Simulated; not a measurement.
# SmPd2Ir2, RPBE: a self-consistent calculation at fixed positions

Program: an electronic-structure code (development build), plane waves with its own PAW datasets. The cell is a known structure type with other elements put in, at an estimated volume. It was generated, and needn't be a real material.

## Input

Lengths are in Å, energies in eV and positions fractional. Keys for the starting density, mixing and convergence are left out.

```yaml
crystal:
  lattice:
    - [0.0, 4.098706, 0.0]
    - [4.098706, 0.0, 0.0]
    - [2.049353, 2.049353, -5.060935]
  atoms:
    - { symbol: Sm, position: [0.0, 0.0, 0.0] }
    - { symbol: Pd, position: [0.75, 0.25, 0.5] }
    - { symbol: Pd, position: [0.25, 0.75, 0.5] }
    - { symbol: Ir, position: [0.3814, 0.3814, 0.2372] }
    - { symbol: Ir, position: [0.6186, 0.6186, 0.7628] }
kpoints:
  mp_grid: { grid: [5, 5, 4], shift: [0.5, 0.5, 0.5] }
magnetization:
  spin_polarized: false
scf:
  occupations: { method: fermi_dirac }
  lower_state_search: "off"
hamiltonian:
  pseudopotentials: { kind: paw }
  xc: rpbe
basis:
  ecutwfc: 420
```

## Result

- Free energy: -46108.7082 eV per cell, -9221.7416 eV per atom (its zero depends on the PAW datasets)
- Energy extrapolated to zero smearing: -46108.2960 eV per cell
- Valence electrons: 86
- k-points at the start of the run: 30
- Spin: not polarised

Electrons near each atom are the smooth valence density's integral over a sphere (radii in Å: Sm 1.40, Pd 1.40, Ir 1.40). The spheres may overlap, only waves up to 11 Å⁻¹ are summed, and the values aren't ionic charges.

| Atom | Electrons |
|---|---|
| Sm 1 | 13.70 |
| Pd 2 | 17.84 |
| Pd 3 | 17.84 |
| Ir 4 | 16.39 |
| Ir 5 | 16.39 |

Long-wave Fourier components of the smooth valence density, as its integral over the cell times exp(-iG·r), in electrons:

| h k l | d, Å | Re | Im |
|---|---|---|---|
| 0 0 1 | 5.061 | -15.8 | 0.00 |
| 0 1 0 | 3.799 | -7.15 | 0.00 |
| 0 1 1 | 3.799 | -7.15 | 0.00 |
| 1 0 0 | 3.799 | -7.15 | 0.00 |
| 1 0 1 | 3.799 | -7.15 | 0.00 |
| 1 1 1 | 2.898 | 4.88 | 0.00 |
| 1 -1 0 | 2.898 | 4.88 | 0.00 |
| 0 1 2 | 2.605 | 17.9 | 0.00 |
| 0 1 -1 | 2.605 | 17.9 | 0.00 |
| 1 0 2 | 2.605 | 17.9 | 0.00 |
| 1 0 -1 | 2.605 | 17.9 | 0.00 |
| 0 0 2 | 2.530 | 10.8 | 0.00 |
| 1 1 0 | 2.515 | 28.2 | 0.00 |
| 1 1 2 | 2.515 | 28.2 | 0.00 |

This state isn't known to be the ground state.
